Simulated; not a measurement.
# Si2P2Mn2, PBE +U: a self-consistent calculation at fixed positions

Program: an electronic-structure code (development build), plane waves with its own PAW datasets. The cell is a known structure type with other elements put in, at an estimated volume. It was generated, and needn't be a real material.

## Input

Lengths are in Å, energies in eV and positions fractional. Keys for the starting density, mixing and convergence are left out.

```yaml
crystal:
  lattice:
    - [3.972714, 0.0, 0.0]
    - [0.0, 3.972714, 0.0]
    - [0.0, 0.0, 6.806293]
  atoms:
    - { symbol: Si, position: [0.0, 0.5, 0.706] }
    - { symbol: Si, position: [0.5, 0.0, 0.294] }
    - { symbol: P, position: [0.0, 0.5, 0.169] }
    - { symbol: P, position: [0.5, 0.0, 0.831] }
    - { symbol: Mn, position: [0.0, 0.0, 0.0] }
    - { symbol: Mn, position: [0.5, 0.5, 0.0] }
kpoints:
  mp_grid: { grid: [5, 5, 3], shift: [0.0, 0.0, 0.0] }
magnetization:
  spin_polarized: false
scf:
  occupations: { method: methfessel_paxton, width: 0.106 }
  lower_state_search: "off"
hamiltonian:
  pseudopotentials: { kind: paw }
  xc: pbe
  hubbard:
    projectors: all-electron-ortho-atomic
    sites: [{ species: Mn, l: d, u_eff: 3.37 }]
basis:
  ecutwfc: 420
```

## Result

- Free energy: -10571.6737 eV per cell, -1761.9456 eV per atom (its zero depends on the PAW datasets)
- Energy extrapolated to zero smearing: -10571.6761 eV per cell
- Valence electrons: 48
- k-points at the start of the run: 12
- Spin: not polarised

Electrons near each atom are the smooth valence density's integral over a sphere (radii in Å: Si 1.40, P 1.39, Mn 1.40). The spheres may overlap, only waves up to 11 Å⁻¹ are summed, and the values aren't ionic charges.

| Atom | Electrons |
|---|---|
| Si 1 | 2.79 |
| Si 2 | 2.79 |
| P 3 | 4.83 |
| P 4 | 4.83 |
| Mn 5 | 15.12 |
| Mn 6 | 15.12 |

Eigenvalues of the Hubbard occupation matrices (for one spin):

- Mn 5 3d: 0.44 0.63 0.64 0.64 0.74
- Mn 6 3d: 0.44 0.63 0.64 0.64 0.74

Long-wave Fourier components of the smooth valence density, as its integral over the cell times exp(-iG·r), in electrons:

| h k l | d, Å | Re | Im |
|---|---|---|---|
| 0 0 1 | 6.806 | 30.0 | 0.00 |
| 0 1 1 | 3.431 | 0.00 | 1.27 |
| 0 1 -1 | 3.431 | 0.00 | -1.27 |
| 1 0 1 | 3.431 | 0.00 | -1.27 |
| 1 0 -1 | 3.431 | 0.00 | 1.27 |
| 0 0 2 | 3.403 | 18.0 | 0.00 |
| 1 1 0 | 2.809 | 15.4 | 0.00 |
| 1 -1 0 | 2.809 | 15.4 | 0.00 |
| 1 1 1 | 2.597 | 18.1 | 0.00 |
| 1 1 -1 | 2.597 | 18.1 | 0.00 |
| 1 -1 1 | 2.597 | 18.1 | 0.00 |
| 1 -1 -1 | 2.597 | 18.1 | 0.00 |
| 0 1 2 | 2.584 | 0.00 | 2.62 |
| 0 1 -2 | 2.584 | 0.00 | -2.62 |

This state isn't known to be the ground state.
